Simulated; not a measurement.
# Ni4Si2O8, PBE +U: a self-consistent calculation at fixed positions

Program: an electronic-structure code (development build), plane waves with its own PAW datasets. The cell matches entry 9005829 of the Crystallography Open Database, at 0.972 times its volume per atom.

## Input

Lengths are in Å, energies in eV and positions fractional. Keys for the starting density, mixing and convergence are left out.

```yaml
crystal:
  lattice:
    - [0.0, 4.00599349, 4.00599349]
    - [4.00599349, 0.0, 4.00599349]
    - [4.00599349, 4.00599349, 0.0]
  atoms:
    - { symbol: Ni, position: [0.625, 0.625, 0.625] }
    - { symbol: Ni, position: [0.125, 0.625, 0.625] }
    - { symbol: Ni, position: [0.625, 0.625, 0.125] }
    - { symbol: Ni, position: [0.625, 0.125, 0.625] }
    - { symbol: Si, position: [0.0, 0.0, 0.0] }
    - { symbol: Si, position: [0.25, 0.25, 0.25] }
    - { symbol: O, position: [0.368, 0.368, 0.368] }
    - { symbol: O, position: [0.354, 0.882, 0.882] }
    - { symbol: O, position: [0.368, 0.368, 0.896] }
    - { symbol: O, position: [0.882, 0.354, 0.882] }
    - { symbol: O, position: [0.896, 0.368, 0.368] }
    - { symbol: O, position: [0.882, 0.882, 0.882] }
    - { symbol: O, position: [0.368, 0.896, 0.368] }
    - { symbol: O, position: [0.882, 0.882, 0.354] }
kpoints:
  mp_grid: { grid: [4, 4, 4], shift: [0.0, 0.0, 0.0] }
magnetization:
  spin_polarized: true
scf:
  occupations: { method: fermi_dirac }
hamiltonian:
  pseudopotentials: { kind: paw }
  xc: pbe
  hubbard:
    projectors: all-electron-ortho-atomic
    sites: [{ species: Ni, l: d, u_eff: 2.86 }]
basis:
  ecutwfc: 420
```

## Result

- Free energy: -29168.8999 eV per cell, -2083.4928 eV per atom (its zero depends on the PAW datasets)
- Energy extrapolated to zero smearing: -29168.8999 eV per cell
- Valence electrons: 128
- k-points at the start of the run: 36 (the crystal's symmetry wasn't imposed)
- Spin: collinear
- Total spin moment of the cell: about -8.0 μB

Electrons near each atom are the smooth valence density's integral over a sphere (radii in Å: Ni 1.38, Si 1.40, O 0.95). The spheres may overlap, only waves up to 11 Å⁻¹ are summed, and the values aren't ionic charges. The spin moments are the program's own, from other spheres that don't overlap.

| Atom | Electrons | Spin moment, μB |
|---|---|---|
| Ni 1 | 17.71 | -1.63 |
| Ni 2 | 17.71 | -1.63 |
| Ni 3 | 17.71 | -1.63 |
| Ni 4 | 17.71 | -1.63 |
| Si 5 | 7.03 | -0.01 |
| Si 6 | 7.03 | -0.01 |
| O 7 | 5.88 | -0.13 |
| O 8 | 5.88 | -0.13 |
| O 9 | 5.88 | -0.13 |
| O 10 | 5.88 | -0.13 |
| O 11 | 5.88 | -0.13 |
| O 12 | 5.88 | -0.13 |
| O 13 | 5.88 | -0.13 |
| O 14 | 5.88 | -0.13 |

Long-wave Fourier components of the smooth valence density, as its integral over the cell times exp(-iG·r), in electrons:

| h k l | d, Å | Re | Im |
|---|---|---|---|
| 0 0 1 | 4.626 | -18.0 | 18.0 |
| 0 1 0 | 4.626 | -18.0 | 18.0 |
| 1 0 0 | 4.626 | -18.0 | 18.0 |
| 1 1 1 | 4.626 | -18.0 | -18.0 |
| 0 1 -1 | 2.833 | 1.74 | 0.00 |
| 1 0 -1 | 2.833 | 1.74 | 0.00 |
| 1 1 2 | 2.833 | 1.74 | 0.00 |
| 1 2 1 | 2.833 | 1.74 | 0.00 |
| 1 -1 0 | 2.833 | 1.74 | 0.00 |
| 2 1 1 | 2.833 | 1.74 | 0.00 |
| 1 1 -1 | 2.416 | 17.9 | -17.9 |
| 1 2 0 | 2.416 | 17.9 | 17.9 |
| 2 1 0 | 2.416 | 17.9 | 17.9 |
| 2 2 1 | 2.416 | 17.9 | -17.9 |

This state isn't known to be the ground state.
